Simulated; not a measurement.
# Ga2ZnTe4, a composed functional: a self-consistent calculation at fixed positions

Program: an electronic-structure code (development build), plane waves with its own PAW datasets. The cell is a known structure type with other elements put in, at an estimated volume. It was generated, and needn't be a real material.

## Input

Lengths are in Å, energies in eV and positions fractional. Keys for the starting density, mixing and convergence are left out.

```yaml
crystal:
  lattice:
    - [0.0, 5.917735, 0.0]
    - [5.917735, 0.0, 0.0]
    - [2.958868, 2.958868, -5.915802]
  atoms:
    - { symbol: Ga, position: [0.5, 0.5, 0.0] }
    - { symbol: Ga, position: [0.75, 0.25, 0.5] }
    - { symbol: Zn, position: [0.0, 0.0, 0.0] }
    - { symbol: Te, position: [0.375, 0.375, 0.75] }
    - { symbol: Te, position: [0.625, 0.125, 0.25] }
    - { symbol: Te, position: [0.875, 0.875, 0.75] }
    - { symbol: Te, position: [0.125, 0.625, 0.25] }
kpoints:
  mp_grid: { grid: [4, 4, 3], shift: [0.0, 0.0, 0.0] }
magnetization:
  spin_polarized: false
scf:
  occupations: { method: methfessel_paxton, width: 0.0281 }
  lower_state_search: "off"
hamiltonian:
  pseudopotentials: { kind: paw }
  xc: { exchange: b88, correlation: pbe }
basis:
  ecutwfc: 420
```

## Result

- Free energy: -38920.6269 eV per cell, -5560.0896 eV per atom (its zero depends on the PAW datasets)
- Energy extrapolated to zero smearing: -38920.6269 eV per cell
- Valence electrons: 102
- k-points at the start of the run: 26
- Spin: not polarised

Electrons near each atom are the smooth valence density's integral over a sphere (radii in Å: Ga 1.40, Zn 1.40, Te 1.40). The spheres may overlap, only waves up to 11 Å⁻¹ are summed, and the values aren't ionic charges.

| Atom | Electrons |
|---|---|
| Ga 1 | 12.23 |
| Ga 2 | 12.25 |
| Zn 3 | 11.48 |
| Te 4 | 14.30 |
| Te 5 | 14.30 |
| Te 6 | 14.30 |
| Te 7 | 14.30 |

Long-wave Fourier components of the smooth valence density, as its integral over the cell times exp(-iG·r), in electrons:

| h k l | d, Å | Re | Im |
|---|---|---|---|
| 0 0 1 | 5.916 | 10.7 | 0.00 |
| 0 1 0 | 5.293 | -0.79 | -11.2 |
| 0 1 1 | 5.293 | -0.79 | 11.2 |
| 1 0 0 | 5.293 | -0.79 | 11.2 |
| 1 0 1 | 5.293 | -0.79 | -11.2 |
| 1 1 1 | 4.184 | 9.60 | 0.00 |
| 1 -1 0 | 4.184 | 9.60 | 0.00 |
| 1 1 0 | 3.416 | 28.4 | 41.8 |
| 1 1 2 | 3.416 | 28.4 | -41.8 |
| 1 -1 1 | 3.416 | 28.4 | 41.8 |
| 1 -1 -1 | 3.416 | 28.4 | -41.8 |
| 0 1 -1 | 3.282 | -0.62 | 9.34 |
| 1 0 -1 | 3.282 | -0.62 | -9.34 |
| 0 1 2 | 3.282 | -0.62 | -9.34 |

This state isn't known to be the ground state.
